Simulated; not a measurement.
# Si4Hf2, PBE: a self-consistent calculation at fixed positions

Program: an electronic-structure code (development build), plane waves with its own PAW datasets. The cell is strained, with displaced atoms. It was generated, and needn't be a real material.

## Input

Lengths are in Å, energies in eV and positions fractional. Keys for the starting density, mixing and convergence are left out.

```yaml
crystal:
  lattice:
    - [3.726009, -0.015076, 0.008331]
    - [1.892914, -7.422252, -0.023506]
    - [-0.008261, -0.01383, -3.701571]
  atoms:
    - { symbol: Si, position: [0.408803, 0.109291, 0.739586] }
    - { symbol: Si, position: [0.565144, 0.902386, 0.264997] }
    - { symbol: Hf, position: [0.128862, 0.782417, 0.728262] }
    - { symbol: Hf, position: [0.923808, 0.209306, 0.287079] }
    - { symbol: Si, position: [0.778739, 0.482898, 0.780846] }
    - { symbol: Si, position: [0.250558, 0.500842, 0.236588] }
kpoints:
  mp_grid: { grid: [5, 3, 5], shift: [0.0, 0.5, 0.5] }
magnetization:
  spin_polarized: false
scf:
  occupations: { method: fermi_dirac, width: 0.0949 }
  lower_state_search: "off"
hamiltonian:
  pseudopotentials: { kind: paw }
  xc: pbe
basis:
  ecutwfc: 420
```

## Result

- Free energy: -33988.6561 eV per cell, -5664.7760 eV per atom (its zero depends on the PAW datasets)
- Energy extrapolated to zero smearing: -33988.6292 eV per cell
- Valence electrons: 68
- k-points at the start of the run: 38
- Spin: not polarised

Electrons near each atom are the smooth valence density's integral over a sphere (radii in Å: Si 1.40, Hf 1.40). The spheres may overlap, only waves up to 11 Å⁻¹ are summed, and the values aren't ionic charges.

| Atom | Electrons |
|---|---|
| Si 1 | 3.70 |
| Si 2 | 3.63 |
| Hf 3 | 24.05 |
| Hf 4 | 24.21 |
| Si 5 | 3.45 |
| Si 6 | 3.44 |

Long-wave Fourier components of the smooth valence density, as its integral over the cell times exp(-iG·r), in electrons:

| h k l | d, Å | Re | Im |
|---|---|---|---|
| 0 1 0 | 7.414 | 9.60 | -0.24 |
| 0 2 0 | 3.707 | -30.9 | -1.57 |
| 0 0 1 | 3.701 | -7.08 | 0.29 |
| 1 1 0 | 3.620 | 26.1 | -4.35 |
| 1 0 0 | 3.607 | 28.0 | -5.39 |
| 0 1 1 | 3.322 | -35.7 | 0.75 |
| 0 1 -1 | 3.302 | 31.2 | 2.51 |
| 1 2 0 | 2.987 | -17.1 | 1.73 |
| 1 -1 0 | 2.964 | -14.8 | 2.61 |
| 0 2 1 | 2.629 | -7.16 | -0.11 |
| 0 2 -1 | 2.610 | 17.7 | 2.00 |
| 1 1 -1 | 2.591 | 14.3 | -1.37 |
| 1 0 -1 | 2.591 | -22.1 | 2.63 |
| 1 1 1 | 2.585 | -22.4 | 4.37 |

This state isn't known to be the ground state.
